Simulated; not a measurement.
# YSi2Ru3, a composed functional: a self-consistent calculation at fixed positions

Program: an electronic-structure code (development build), plane waves with its own PAW datasets. The cell is a known structure type with other elements put in, then strained and with its atoms displaced. It was generated, and needn't be a real material.

## Input

Lengths are in Å, energies in eV and positions fractional. Keys for the starting density, mixing and convergence are left out.

```yaml
crystal:
  lattice:
    - [5.954778, -0.02975, -0.019628]
    - [-3.003154, 5.167273, 0.000276]
    - [-0.010844, -0.006084, 3.295917]
  atoms:
    - { symbol: "Y", position: [0.023594, 0.02103, 0.883071] }
    - { symbol: Si, position: [0.309568, 0.679971, 0.999095] }
    - { symbol: Si, position: [0.696879, 0.34321, 0.920267] }
    - { symbol: Ru, position: [0.465322, 0.980824, 0.541124] }
    - { symbol: Ru, position: [0.523292, 0.48102, 0.480568] }
    - { symbol: Ru, position: [0.017124, 0.5293, 0.479092] }
kpoints:
  mp_grid: { grid: [4, 4, 6], shift: [0.0, 0.0, 0.0] }
magnetization:
  spin_polarized: false
scf:
  occupations: { method: fermi_dirac, width: 0.0688 }
  lower_state_search: "off"
hamiltonian:
  pseudopotentials: { kind: paw }
  xc: { exchange: { rpbe: 0.85, rpw86: 0.15 }, correlation: pbe }
basis:
  ecutwfc: 420
```

## Result

- Free energy: -22815.9389 eV per cell, -3802.6565 eV per atom (its zero depends on the PAW datasets)
- Energy extrapolated to zero smearing: -22815.9096 eV per cell
- Valence electrons: 67
- k-points at the start of the run: 52
- Spin: not polarised

Electrons near each atom are the smooth valence density's integral over a sphere (radii in Å: Y 1.40, Si 1.40, Ru 1.40). The spheres may overlap, only waves up to 11 Å⁻¹ are summed, and the values aren't ionic charges.

| Atom | Electrons |
|---|---|
| Y 1 | 8.78 |
| Si 2 | 4.45 |
| Si 3 | 4.44 |
| Ru 4 | 15.55 |
| Ru 5 | 15.29 |
| Ru 6 | 15.71 |

Long-wave Fourier components of the smooth valence density, as its integral over the cell times exp(-iG·r), in electrons:

| h k l | d, Å | Re | Im |
|---|---|---|---|
| 1 -1 0 | 5.178 | -8.98 | -6.21 |
| 0 1 0 | 5.152 | -7.63 | 1.59 |
| 1 0 0 | 5.133 | -6.72 | -3.58 |
| 0 0 1 | 3.296 | -24.1 | 4.74 |
| 1 -2 0 | 2.988 | -2.16 | 7.31 |
| 2 -1 0 | 2.977 | -2.37 | 6.44 |
| 1 1 0 | 2.962 | -1.88 | -2.33 |
| 1 -1 -1 | 2.785 | 11.2 | 3.15 |
| 1 0 -1 | 2.783 | 10.8 | 0.30 |
| 0 1 -1 | 2.781 | 11.1 | -9.40 |
| 1 -1 1 | 2.776 | 11.7 | 4.58 |
| 0 1 1 | 2.772 | 12.3 | 5.56 |
| 1 0 1 | 2.764 | 11.9 | 1.53 |
| 2 -2 0 | 2.589 | 27.5 | -1.69 |

This state isn't known to be the ground state.
